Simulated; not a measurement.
# Sr2In4As4, a composed functional: a self-consistent calculation at fixed positions

Program: an electronic-structure code (development build), plane waves with its own PAW datasets. The cell is a slab in vacuum. It was generated, and needn't be a real material.

## Input

Lengths are in Å, energies in eV and positions fractional. Keys for the starting density, mixing and convergence are left out.

```yaml
crystal:
  lattice:
    - [18.21585, 0.0, 0.0]
    - [-0.033972, -4.116979, 0.0]
    - [0.0, 0.0, 19.6746854]
  atoms:
    - { symbol: Sr, position: [0.494738, 0.215906, 0.49316519] }
    - { symbol: Sr, position: [0.008712, 0.328395, 0.5040724] }
    - { symbol: In, position: [0.323778, 0.677039, 0.43202724] }
    - { symbol: In, position: [0.834335, 0.78574, 0.55147672] }
    - { symbol: In, position: [0.171096, 0.774818, 0.44609297] }
    - { symbol: In, position: [0.674126, 0.746119, 0.56451015] }
    - { symbol: As, position: [0.397853, 0.716745, 0.56797276] }
    - { symbol: As, position: [0.875882, 0.721899, 0.43852435] }
    - { symbol: As, position: [0.122149, 0.722388, 0.5595895] }
    - { symbol: As, position: [0.620247, 0.740677, 0.43417267] }
kpoints:
  mp_grid: { grid: [1, 5, 1], shift: [0.0, 0.5, 0.0] }
magnetization:
  spin_polarized: false
scf:
  occupations: { method: cold, width: 0.0628 }
  lower_state_search: "off"
hamiltonian:
  pseudopotentials: { kind: paw }
  xc: { exchange: { b88: 0.9, slater: 0.1 }, correlation: lyp }
efield:
  axis: 3
  dipole_correction: true
  amplitude: -0.172
basis:
  ecutwfc: 420
```

## Result

- Free energy: -48863.1760 eV per cell, -4886.3176 eV per atom (its zero depends on the PAW datasets)
- Energy extrapolated to zero smearing: -48863.1721 eV per cell
- Valence electrons: 132
- k-points at the start of the run: 3
- Spin: not polarised

Electrons near each atom are the smooth valence density's integral over a sphere (radii in Å: Sr 1.40, In 1.40, As 1.40). The spheres may overlap, only waves up to 11 Å⁻¹ are summed, and the values aren't ionic charges.

| Atom | Electrons |
|---|---|
| Sr 1 | 8.02 |
| Sr 2 | 8.03 |
| In 3 | 11.32 |
| In 4 | 11.51 |
| In 5 | 11.50 |
| In 6 | 11.34 |
| As 7 | 13.74 |
| As 8 | 13.91 |
| As 9 | 13.99 |
| As 10 | 13.73 |

Long-wave Fourier components of the smooth valence density, as the integral over the cell of the density times exp(-iG·r), in electrons:

| h k l | d, Å | Re | Im |
|---|---|---|---|
| 0 0 1 | 19.675 | -122 | -0.47 |
| 1 0 0 | 18.215 | -0.54 | 0.27 |
| 1 0 1 | 13.366 | -0.91 | -0.26 |
| 1 0 -1 | 13.366 | 0.43 | -0.39 |
| 0 0 2 | 9.837 | 93.6 | 0.80 |
| 2 0 0 | 9.108 | -3.70 | -0.69 |
| 1 0 2 | 8.656 | 3.29 | 0.21 |
| 1 0 -2 | 8.656 | 1.17 | 0.71 |
| 2 0 1 | 8.265 | 2.68 | 2.67 |
| 2 0 -1 | 8.265 | 1.93 | -1.03 |
| 2 0 2 | 6.683 | 0.85 | -4.33 |
| 2 0 -2 | 6.683 | 2.04 | 2.08 |
| 0 0 3 | 6.558 | -55.3 | -0.86 |
| 1 0 3 | 6.170 | -5.72 | 0.06 |

This state isn't known to be the ground state.
